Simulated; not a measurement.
# Ca4Cd2As4, PBE: a self-consistent calculation at fixed positions

Program: an electronic-structure code (development build), plane waves with its own PAW datasets. The cell is a known structure type with other elements put in, then strained and with its atoms displaced. It was generated, and needn't be a real material.

## Input

Lengths are in Å, energies in eV and positions fractional. Keys for the starting density, mixing and convergence are left out.

```yaml
crystal:
  lattice:
    - [4.207275, -0.01601, 0.080132]
    - [2.134314, -7.828069, 0.175323]
    - [-0.134561, 0.118541, -7.127951]
  atoms:
    - { symbol: Ca, position: [0.326821, 0.408052, 0.419273] }
    - { symbol: Ca, position: [0.66509, 0.571556, 0.868804] }
    - { symbol: Ca, position: [0.471465, 0.077172, 0.777135] }
    - { symbol: Ca, position: [0.521332, 0.97004, 0.262046] }
    - { symbol: Cd, position: [0.196737, 0.739831, 0.613479] }
    - { symbol: Cd, position: [0.888852, 0.235655, 0.115218] }
    - { symbol: As, position: [0.0011, 0.936403, 0.990172] }
    - { symbol: As, position: [0.971149, 0.137617, 0.499072] }
    - { symbol: As, position: [0.386215, 0.357447, 0.041564] }
    - { symbol: As, position: [0.670794, 0.638986, 0.534865] }
kpoints:
  mp_grid: { grid: [5, 3, 3], shift: [0.0, 0.5, 0.5] }
magnetization:
  spin_polarized: false
scf:
  occupations: { method: fermi_dirac }
  lower_state_search: "off"
hamiltonian:
  pseudopotentials: { kind: paw }
  xc: pbe
basis:
  ecutwfc: 420
```

## Result

- Free energy: -43203.5592 eV per cell, -4320.3559 eV per atom (its zero depends on the PAW datasets)
- Energy extrapolated to zero smearing: -43203.5527 eV per cell
- Valence electrons: 140
- k-points at the start of the run: 23
- Spin: not polarised

Electrons near each atom are the smooth valence density's integral over a sphere (radii in Å: Ca 1.40, Cd 1.40, As 1.40). The spheres may overlap, only waves up to 11 Å⁻¹ are summed, and the values aren't ionic charges.

| Atom | Electrons |
|---|---|
| Ca 1 | 8.60 |
| Ca 2 | 8.65 |
| Ca 3 | 8.60 |
| Ca 4 | 8.52 |
| Cd 5 | 19.32 |
| Cd 6 | 19.30 |
| As 7 | 14.26 |
| As 8 | 14.13 |
| As 9 | 14.66 |
| As 10 | 14.94 |

Long-wave Fourier components of the smooth valence density, as its integral over the cell times exp(-iG·r), in electrons:

| h k l | d, Å | Re | Im |
|---|---|---|---|
| 0 1 0 | 7.817 | 6.00 | -8.94 |
| 0 0 1 | 7.121 | -1.14 | 2.10 |
| 0 1 -1 | 5.355 | 34.9 | -21.6 |
| 0 1 1 | 5.178 | -19.8 | -28.5 |
| 1 1 0 | 4.067 | 27.7 | -5.45 |
| 1 0 0 | 4.054 | 5.73 | -0.55 |
| 0 2 0 | 3.908 | -11.7 | -10.3 |
| 1 1 -1 | 3.603 | 3.41 | 8.15 |
| 1 0 -1 | 3.566 | -4.72 | 10.8 |
| 0 0 2 | 3.561 | 36.8 | -23.4 |
| 1 0 1 | 3.482 | 8.33 | 3.61 |
| 0 2 -1 | 3.476 | -8.18 | 30.1 |
| 1 1 1 | 3.465 | 2.84 | 13.5 |
| 0 2 1 | 3.378 | 27.4 | 29.7 |

This state isn't known to be the ground state.
